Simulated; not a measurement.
# Cd2CaIr2, PBE: a self-consistent calculation at fixed positions

Program: an electronic-structure code (development build), plane waves with its own PAW datasets. The cell is a known structure type with other elements put in, then strained and with its atoms displaced. It was generated, and needn't be a real material.

## Input

Lengths are in Å, energies in eV and positions fractional. Keys for the starting density, mixing and convergence are left out.

```yaml
crystal:
  lattice:
    - [2.000194, 3.351546, -0.061709]
    - [-2.244597, 3.492653, -0.072699]
    - [0.018067, -0.127569, 7.093068]
  atoms:
    - { symbol: Cd, position: [0.276049, 0.405076, 0.628803] }
    - { symbol: Cd, position: [0.658579, 0.700165, 0.378973] }
    - { symbol: Ca, position: [0.984679, 0.878541, 0.019724] }
    - { symbol: Ir, position: [0.363022, 0.319066, 0.188491] }
    - { symbol: Ir, position: [0.616963, 0.675324, 0.737651] }
kpoints:
  mp_grid: { grid: [5, 5, 3], shift: [0.0, 0.0, 0.0] }
magnetization:
  spin_polarized: false
scf:
  occupations: { method: fermi_dirac }
  lower_state_search: "off"
hamiltonian:
  pseudopotentials: { kind: paw }
  xc: pbe
basis:
  ecutwfc: 420
```

## Result

- Free energy: -42191.4527 eV per cell, -8438.2905 eV per atom (its zero depends on the PAW datasets)
- Energy extrapolated to zero smearing: -42191.4142 eV per cell
- Valence electrons: 84
- k-points at the start of the run: 38
- Spin: not polarised

Electrons near each atom are the smooth valence density's integral over a sphere (radii in Å: Cd 1.40, Ca 1.40, Ir 1.40). The spheres may overlap, only waves up to 11 Å⁻¹ are summed, and the values aren't ionic charges.

| Atom | Electrons |
|---|---|
| Cd 1 | 19.36 |
| Cd 2 | 18.98 |
| Ca 3 | 8.88 |
| Ir 4 | 16.00 |
| Ir 5 | 16.30 |

Long-wave Fourier components of the smooth valence density, as its integral over the cell times exp(-iG·r), in electrons:

| h k l | d, Å | Re | Im |
|---|---|---|---|
| 0 0 1 | 7.089 | -12.7 | 0.63 |
| 0 1 0 | 3.717 | -22.9 | 10.3 |
| 0 0 2 | 3.545 | -13.5 | -11.5 |
| 1 0 0 | 3.494 | -20.0 | -2.52 |
| 1 1 0 | 3.414 | -18.8 | 6.05 |
| 0 1 -1 | 3.323 | 17.6 | 2.08 |
| 0 1 1 | 3.261 | 11.1 | -11.3 |
| 1 0 -1 | 3.155 | 7.23 | -3.45 |
| 1 1 -1 | 3.122 | 9.76 | 5.31 |
| 1 0 1 | 3.114 | 14.4 | -0.56 |
| 1 1 1 | 3.032 | 15.1 | 10.2 |
| 0 1 -2 | 2.595 | 31.6 | -6.24 |
| 0 1 2 | 2.536 | -11.2 | 10.5 |
| 1 0 -2 | 2.509 | 38.8 | 1.47 |

This state isn't known to be the ground state.
